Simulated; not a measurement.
# Br2Ho2O2, PBE: a self-consistent calculation at fixed positions

Program: an electronic-structure code (development build), plane waves with its own PAW datasets. The cell is a known structure type with other elements put in, at an estimated volume. It was generated, and needn't be a real material.

## Input

Lengths are in Å, energies in eV and positions fractional. Keys for the starting density, mixing and convergence are left out.

```yaml
crystal:
  lattice:
    - [3.855317, 0.0, 0.0]
    - [0.0, 3.855317, 0.0]
    - [0.0, 0.0, 8.464034]
  atoms:
    - { symbol: Br, position: [0.0, 0.5, 0.67] }
    - { symbol: Br, position: [0.5, 0.0, 0.33] }
    - { symbol: Ho, position: [0.0, 0.5, 0.133] }
    - { symbol: Ho, position: [0.5, 0.0, 0.867] }
    - { symbol: O, position: [0.0, 0.0, 0.0] }
    - { symbol: O, position: [0.5, 0.5, 0.0] }
kpoints:
  mp_grid: { grid: [5, 5, 2], shift: [0.5, 0.5, 0.5] }
magnetization:
  spin_polarized: false
scf:
  occupations: { method: fermi_dirac }
  lower_state_search: "off"
hamiltonian:
  pseudopotentials: { kind: paw }
  xc: pbe
basis:
  ecutwfc: 420
```

## Result

- Free energy: -29345.5203 eV per cell, -4890.9201 eV per atom (its zero depends on the PAW datasets)
- Energy extrapolated to zero smearing: -29344.8715 eV per cell
- Valence electrons: 68
- k-points at the start of the run: 6
- Spin: not polarised

Electrons near each atom are the smooth valence density's integral over a sphere (radii in Å: Br 1.40, Ho 1.40, O 0.95). The spheres may overlap, only waves up to 11 Å⁻¹ are summed, and the values aren't ionic charges.

| Atom | Electrons |
|---|---|
| Br 1 | 6.08 |
| Br 2 | 6.08 |
| Ho 3 | 19.02 |
| Ho 4 | 19.02 |
| O 5 | 5.72 |
| O 6 | 5.72 |

Long-wave Fourier components of the smooth valence density, as its integral over the cell times exp(-iG·r), in electrons:

| h k l | d, Å | Re | Im |
|---|---|---|---|
| 0 0 1 | 8.464 | 31.7 | 0.00 |
| 0 0 2 | 4.232 | 2.56 | 0.00 |
| 0 1 1 | 3.509 | 0.00 | 15.5 |
| 0 1 -1 | 3.509 | 0.00 | -15.5 |
| 1 0 1 | 3.509 | 0.00 | -15.5 |
| 1 0 -1 | 3.509 | 0.00 | 15.5 |
| 0 1 2 | 2.850 | 0.00 | 30.4 |
| 0 1 -2 | 2.850 | 0.00 | -30.4 |
| 1 0 2 | 2.850 | 0.00 | -30.4 |
| 1 0 -2 | 2.850 | 0.00 | 30.4 |
| 0 0 3 | 2.821 | -7.28 | 0.00 |
| 1 1 0 | 2.726 | -21.4 | 0.00 |
| 1 -1 0 | 2.726 | -21.4 | 0.00 |
| 1 1 1 | 2.595 | -6.20 | 0.00 |

This state isn't known to be the ground state.
